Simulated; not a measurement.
# BiRb2NaF6, a composed functional: a self-consistent calculation at fixed positions

Program: an electronic-structure code (development build), plane waves with its own PAW datasets. The cell is strained, with displaced atoms. It was generated, and needn't be a real material.

## Input

Lengths are in Å, energies in eV and positions fractional. Keys for the starting density, mixing and convergence are left out.

```yaml
crystal:
  lattice:
    - [0.074103, 4.608915, 4.487207]
    - [4.631759, 0.133343, 4.427968]
    - [4.641347, 4.559263, 0.123756]
  atoms:
    - { symbol: Bi, position: [0.022175, 0.918218, 0.037126] }
    - { symbol: Rb, position: [0.193791, 0.262146, 0.302543] }
    - { symbol: Rb, position: [0.770838, 0.683366, 0.753516] }
    - { symbol: Na, position: [0.471591, 0.522362, 0.501617] }
    - { symbol: F, position: [0.698785, 0.274651, 0.262553] }
    - { symbol: F, position: [0.253308, 0.771982, 0.218909] }
    - { symbol: F, position: [0.196933, 0.768811, 0.809956] }
    - { symbol: F, position: [0.79677, 0.229395, 0.78041] }
    - { symbol: F, position: [0.247545, 0.221507, 0.743711] }
    - { symbol: F, position: [0.758247, 0.732947, 0.247373] }
kpoints:
  mp_grid: { grid: [2, 2, 2], shift: [0, 0, 0] }
magnetization:
  spin_polarized: false
scf:
  occupations: { method: fermi_dirac }
hamiltonian:
  pseudopotentials: { kind: paw }
  xc:
    exchange: pbe
    correlation: pbe
    exx: { coeff: 0.465, omega: 0.31 }
basis:
  ecutwfc: 420
```

## Result

The hybrid ran on the mesh above. Its free energy and density were then corrected to a 4×4×4 mesh, by adding the change that a PBE run showed between the two meshes.

- Free energy: -25287.3374 eV per cell, -2528.7337 eV per atom (its zero depends on the PAW datasets)
- Valence electrons: 84
- k-points at the start of the run: 8
- Spin: not polarised

Electrons near each atom are the smooth valence density's integral over a sphere (radii in Å: Bi 1.40, Rb 1.40, Na 1.40, F 0.96). The spheres may overlap, only waves up to 11 Å⁻¹ are summed, and the values aren't ionic charges.

| Atom | Electrons |
|---|---|
| Bi 1 | 13.68 |
| Rb 2 | 7.45 |
| Rb 3 | 7.45 |
| Na 4 | 8.36 |
| F 5 | 6.74 |
| F 6 | 6.87 |
| F 7 | 6.98 |
| F 8 | 6.78 |
| F 9 | 6.76 |
| F 10 | 6.84 |

Long-wave Fourier components of the smooth valence density, as its integral over the cell times exp(-iG·r), in electrons:

| h k l | d, Å | Re | Im |
|---|---|---|---|
| 1 1 1 | 5.327 | 11.0 | 0.97 |
| 1 0 0 | 5.213 | 9.04 | -2.57 |
| 0 0 1 | 5.131 | 5.54 | -2.79 |
| 0 1 0 | 5.119 | 1.03 | 5.74 |
| 0 1 1 | 4.599 | 20.4 | 8.61 |
| 1 0 1 | 4.514 | 19.0 | 1.51 |
| 1 1 0 | 4.393 | 18.4 | -0.42 |
| 1 1 2 | 3.251 | 14.0 | 5.35 |
| 2 1 1 | 3.214 | 13.2 | 8.58 |
| 1 2 1 | 3.199 | 10.6 | 3.26 |
| 1 -1 0 | 3.193 | 11.2 | -8.67 |
| 1 0 -1 | 3.155 | 13.0 | -2.81 |
| 0 1 -1 | 3.086 | 9.87 | 7.32 |
| 1 2 2 | 2.792 | -2.26 | 4.35 |

This state isn't known to be the ground state.
